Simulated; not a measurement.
# VRb3O8C, a composed functional: a self-consistent calculation at fixed positions

Program: an electronic-structure code (development build), plane waves with its own PAW datasets. The cell is a slab in vacuum. It was generated, and needn't be a real material.

## Input

Lengths are in Å, energies in eV and positions fractional. Keys for the starting density, mixing and convergence are left out.

```yaml
crystal:
  lattice:
    - [6.676924, 0.0, 0.0]
    - [2.271297, -5.336401, 0.0]
    - [0.0, 0.0, 15.833063]
  atoms:
    - { symbol: V, position: [0.245765, 0.772734, 0.346481] }
    - { symbol: Rb, position: [0.870061, 0.528455, 0.186714] }
    - { symbol: Rb, position: [0.640526, 0.074645, 0.312056] }
    - { symbol: Rb, position: [0.293744, 0.824857, 0.090925] }
    - { symbol: O, position: [0.162493, 0.096725, 0.297777] }
    - { symbol: O, position: [0.608859, 0.35108, 0.046236] }
    - { symbol: O, position: [0.645788, 0.936512, 0.045695] }
    - { symbol: O, position: [0.837804, 0.045782, 0.152442] }
    - { symbol: O, position: [0.339105, 0.569323, 0.239921] }
    - { symbol: O, position: [0.97901, 0.688854, 0.349678] }
    - { symbol: O, position: [0.496527, 0.674446, 0.26871] }
    - { symbol: O, position: [0.224182, 0.320519, 0.032588] }
    - { symbol: C, position: [0.710581, 0.117718, 0.085487] }
kpoints:
  mp_grid: { grid: [3, 4, 1], shift: [0.0, 0.0, 0.0] }
magnetization:
  spin_polarized: false
scf:
  occupations: { method: fermi_dirac }
  lower_state_search: "off"
hamiltonian:
  pseudopotentials: { kind: paw }
  xc: { exchange: { rpw86: 0.43, slater: 0.57 }, correlation: pbe }
basis:
  ecutwfc: 420
```

## Result

- Free energy: -17192.2256 eV per cell, -1322.4789 eV per atom (its zero depends on the PAW datasets)
- Energy extrapolated to zero smearing: -17191.9925 eV per cell
- Valence electrons: 92
- k-points at the start of the run: 7
- Spin: not polarised

Electrons near each atom are the smooth valence density's integral over a sphere (radii in Å: V 1.40, Rb 1.40, O 0.95, C 1.06). The spheres may overlap, only waves up to 11 Å⁻¹ are summed, and the values aren't ionic charges.

| Atom | Electrons |
|---|---|
| V 1 | 12.43 |
| Rb 2 | 7.46 |
| Rb 3 | 7.47 |
| Rb 4 | 7.46 |
| O 5 | 5.40 |
| O 6 | 5.60 |
| O 7 | 5.58 |
| O 8 | 5.81 |
| O 9 | 5.55 |
| O 10 | 5.42 |
| O 11 | 5.61 |
| O 12 | 5.16 |
| C 13 | 4.99 |

Long-wave Fourier components of the smooth valence density, as its integral over the cell times exp(-iG·r), in electrons:

| h k l | d, Å | Re | Im |
|---|---|---|---|
| 0 0 1 | 15.833 | 18.8 | -64.9 |
| 0 0 2 | 7.917 | -15.2 | -3.79 |
| 1 0 0 | 6.144 | -5.67 | -5.72 |
| 1 0 1 | 5.728 | -12.9 | 10.2 |
| 1 0 -1 | 5.728 | -2.54 | 7.49 |
| 0 1 0 | 5.336 | 5.96 | 13.0 |
| 0 0 3 | 5.278 | 26.3 | -7.80 |
| 1 1 0 | 5.149 | 13.3 | 6.29 |
| 0 1 1 | 5.057 | 15.5 | -14.7 |
| 0 1 -1 | 5.057 | -13.2 | -8.50 |
| 1 1 1 | 4.896 | -1.17 | -10.3 |
| 1 1 -1 | 4.896 | -4.27 | 15.0 |
| 1 0 2 | 4.854 | 10.5 | 7.69 |
| 1 0 -2 | 4.854 | -18.1 | 0.41 |

This state isn't known to be the ground state.
